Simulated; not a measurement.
# Si2Fe2Ho, PBE +U: a self-consistent calculation at fixed positions

Program: an electronic-structure code (development build), plane waves with its own PAW datasets. The cell is a known structure type with other elements put in, at an estimated volume. It was generated, and needn't be a real material.

## Input

Lengths are in Å, energies in eV and positions fractional. Keys for the starting density, mixing and convergence are left out.

```yaml
crystal:
  lattice:
    - [0.0, 3.83342118, 0.0]
    - [3.83342118, 0.0, 0.0]
    - [1.91671109, 1.91671109, -5.12191571]
  atoms:
    - { symbol: Si, position: [0.375, 0.375, 0.25] }
    - { symbol: Si, position: [0.625, 0.625, 0.75] }
    - { symbol: Fe, position: [0.75, 0.25, 0.5], spin: 4.0 }
    - { symbol: Fe, position: [0.25, 0.75, 0.5], spin: -4.0 }
    - { symbol: Ho, position: [0.0, 0.0, 0.0], spin: 4.0 }
kpoints:
  mp_grid: { grid: [5, 5, 4], shift: [0.0, 0.0, 0.0] }
magnetization:
  spin_polarized: true
scf:
  occupations: { method: fermi_dirac }
hamiltonian:
  pseudopotentials: { kind: paw }
  xc: pbe
  hubbard:
    projectors: all-electron-ortho-atomic
    sites:
      - { species: Fe, l: d, u_eff: 4.41 }
      - { species: Ho, l: f, u_eff: 2.5 }
basis:
  ecutwfc: 420
```

## Result

- Free energy: -21548.1811 eV per cell, -4309.6362 eV per atom (its zero depends on the PAW datasets)
- Energy extrapolated to zero smearing: -21548.1510 eV per cell
- Valence electrons: 61
- k-points at the start of the run: 51 (the crystal's symmetry wasn't imposed)
- Spin: collinear
- Total spin moment of the cell: about 3.9 μB

Electrons near each atom are the smooth valence density's integral over a sphere (radii in Å: Si 1.40, Fe 1.40, Ho 1.40). The spheres may overlap, only waves up to 11 Å⁻¹ are summed, and the values aren't ionic charges. The spin moments are the program's own, from other spheres that don't overlap.

| Atom | Electrons | Spin moment, μB |
|---|---|---|
| Si 1 | 3.89 | 0.00 |
| Si 2 | 3.89 | -0.02 |
| Fe 3 | 16.08 | 2.38 |
| Fe 4 | 16.08 | -2.40 |
| Ho 5 | 18.89 | 3.94 |

Long-wave Fourier components of the smooth valence density, as its integral over the cell times exp(-iG·r), in electrons:

| h k l | d, Å | Re | Im |
|---|---|---|---|
| 0 0 1 | 5.122 | -10.7 | 0.00 |
| 0 1 1 | 3.590 | 12.7 | 0.04 |
| 1 0 1 | 3.590 | 12.6 | 0.00 |
| 0 1 0 | 3.590 | 12.7 | 0.03 |
| 1 0 0 | 3.590 | 12.6 | 0.00 |
| 1 -1 0 | 2.711 | -7.56 | -0.04 |
| 1 1 1 | 2.711 | -7.56 | 0.04 |
| 0 0 2 | 2.561 | 31.2 | 0.00 |
| 0 1 2 | 2.550 | 12.7 | -0.06 |
| 1 0 2 | 2.550 | 12.7 | 0.00 |
| 0 1 -1 | 2.550 | 12.7 | -0.06 |
| 1 0 -1 | 2.550 | 12.7 | 0.00 |
| 1 1 2 | 2.396 | 30.8 | -0.03 |
| 1 -1 1 | 2.396 | 30.8 | 0.03 |

This state isn't known to be the ground state. An open f shell has many self-consistent states, and a run often ends in a higher one.
